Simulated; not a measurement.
# Mg2Be2P2F2, a composed functional: a self-consistent calculation at fixed positions

Program: an electronic-structure code (development build), plane waves with its own PAW datasets. The cell is a known structure type with other elements put in, then strained and with its atoms displaced. It was generated, and needn't be a real material.

## Input

Lengths are in Å, energies in eV and positions fractional. Keys for the starting density, mixing and convergence are left out.

```yaml
crystal:
  lattice:
    - [3.49094, -0.014471, -0.002262]
    - [-0.014471, 3.554318, 0.015041]
    - [-0.005147, 0.034226, 7.875039]
  atoms:
    - { symbol: Mg, position: [0.234748, 0.265401, 0.333831] }
    - { symbol: Mg, position: [0.722061, 0.72933, 0.674513] }
    - { symbol: Be, position: [0.253893, 0.731754, 0.997209] }
    - { symbol: Be, position: [0.766359, 0.291597, 0.006273] }
    - { symbol: P, position: [0.759459, 0.751916, 0.14931] }
    - { symbol: P, position: [0.221696, 0.288084, 0.852412] }
    - { symbol: F, position: [0.243689, 0.77667, 0.504241] }
    - { symbol: F, position: [0.789916, 0.2412, 0.503842] }
kpoints:
  mp_grid: { grid: [5, 5, 3], shift: [0.5, 0.0, 0.0] }
magnetization:
  spin_polarized: false
scf:
  occupations: { method: cold, width: 0.2962 }
  lower_state_search: "off"
hamiltonian:
  pseudopotentials: { kind: paw }
  xc: { exchange: { rpbe: 0.67, pbe: 0.33 }, correlation: pbe }
basis:
  ecutwfc: 420
```

## Result

- Free energy: -7178.4627 eV per cell, -897.3078 eV per atom (its zero depends on the PAW datasets)
- Energy extrapolated to zero smearing: -7178.4627 eV per cell
- Valence electrons: 48
- k-points at the start of the run: 38
- Spin: not polarised

Electrons near each atom are the smooth valence density's integral over a sphere (radii in Å: Mg 1.40, Be 1.31, P 1.39, F 0.96). The spheres may overlap, only waves up to 11 Å⁻¹ are summed, and the values aren't ionic charges.

| Atom | Electrons |
|---|---|
| Mg 1 | 8.93 |
| Mg 2 | 8.90 |
| Be 3 | 2.68 |
| Be 4 | 2.69 |
| P 5 | 4.98 |
| P 6 | 5.01 |
| F 7 | 6.75 |
| F 8 | 6.76 |

Long-wave Fourier components of the smooth valence density, as its integral over the cell times exp(-iG·r), in electrons:

| h k l | d, Å | Re | Im |
|---|---|---|---|
| 0 0 1 | 7.875 | -13.9 | 0.52 |
| 0 0 2 | 3.937 | 4.16 | -0.20 |
| 0 1 0 | 3.554 | -1.37 | 0.00 |
| 1 0 0 | 3.491 | 1.78 | -0.23 |
| 0 1 1 | 3.250 | -10.3 | -0.21 |
| 0 1 -1 | 3.229 | 8.10 | 1.12 |
| 1 0 -1 | 3.193 | 8.00 | 2.03 |
| 1 0 1 | 3.190 | -10.1 | -0.97 |
| 0 1 2 | 2.650 | 15.6 | -0.91 |
| 0 1 -2 | 2.627 | -11.7 | -0.43 |
| 0 0 3 | 2.625 | 1.37 | -0.26 |
| 1 0 -2 | 2.614 | -11.7 | -2.32 |
| 1 0 2 | 2.611 | 15.3 | 0.86 |
| 1 -1 0 | 2.501 | 4.81 | 2.46 |

This state isn't known to be the ground state.
